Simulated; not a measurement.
# LiPrO4Ge, PBE: a self-consistent calculation at fixed positions

Program: an electronic-structure code (development build), plane waves with its own PAW datasets. The cell is a known structure type with other elements put in, at an estimated volume. It was generated, and needn't be a real material.

## Input

Lengths are in Å, energies in eV and positions fractional. Keys for the starting density, mixing and convergence are left out.

```yaml
crystal:
  lattice:
    - [0.0, 4.88577903, 0.0]
    - [4.88577903, 0.0, 0.0]
    - [2.44288952, 2.44288952, -3.78125728]
  atoms:
    - { symbol: Li, position: [0.5, 0.5, 0.0] }
    - { symbol: Pr, position: [0.75, 0.25, 0.5] }
    - { symbol: O, position: [0.283, 0.3984, 0.743] }
    - { symbol: O, position: [0.6016, 0.026, 0.257] }
    - { symbol: O, position: [0.974, 0.8586, 0.743] }
    - { symbol: O, position: [0.1414, 0.717, 0.257] }
    - { symbol: Ge, position: [0.0, 0.0, 0.0] }
kpoints:
  mp_grid: { grid: [5, 5, 5], shift: [0.0, 0.0, 0.5] }
magnetization:
  spin_polarized: true
scf:
  occupations: { method: fermi_dirac }
hamiltonian:
  pseudopotentials: { kind: paw }
  xc: pbe
basis:
  ecutwfc: 420
```

## Result

- Free energy: -13707.0321 eV per cell, -1958.1474 eV per atom (its zero depends on the PAW datasets)
- Energy extrapolated to zero smearing: -13706.9660 eV per cell
- Valence electrons: 54
- k-points at the start of the run: 63 (the crystal's symmetry wasn't imposed)
- Spin: collinear
- Total spin moment of the cell: about 2.0 μB

Electrons near each atom are the smooth valence density's integral over a sphere (radii in Å: Li 1.40, Pr 1.40, O 0.95, Ge 1.40). The spheres may overlap, only waves up to 11 Å⁻¹ are summed, and the values aren't ionic charges. The spin moments are the program's own, from other spheres that don't overlap.

| Atom | Electrons | Spin moment, μB |
|---|---|---|
| Li 1 | 2.72 | 0.00 |
| Pr 2 | 10.59 | 1.89 |
| O 3 | 5.66 | -0.02 |
| O 4 | 5.66 | -0.02 |
| O 5 | 5.66 | -0.02 |
| O 6 | 5.66 | -0.02 |
| Ge 7 | 14.66 | 0.00 |

Long-wave Fourier components of the smooth valence density, as its integral over the cell times exp(-iG·r), in electrons:

| h k l | d, Å | Re | Im |
|---|---|---|---|
| 0 1 1 | 4.104 | 12.1 | 2.67 |
| 1 0 1 | 4.104 | 12.1 | -2.67 |
| 0 1 0 | 4.104 | 12.1 | -2.67 |
| 1 0 0 | 4.104 | 12.1 | 2.67 |
| 0 0 1 | 3.781 | 4.42 | 0.00 |
| 1 1 1 | 3.455 | 3.96 | 0.00 |
| 1 -1 0 | 3.455 | 3.96 | 0.00 |
| 1 1 2 | 2.550 | 14.8 | -13.2 |
| 1 -1 1 | 2.550 | 14.8 | 13.2 |
| 1 -1 -1 | 2.550 | 14.8 | -13.2 |
| 1 1 0 | 2.550 | 14.8 | 13.2 |
| 0 2 1 | 2.443 | 3.90 | 0.00 |
| 2 0 1 | 2.443 | 3.90 | 0.00 |
| 0 1 2 | 2.240 | 4.02 | -6.53 |

This state isn't known to be the ground state. An open f shell has many self-consistent states, and a run often ends in a higher one.
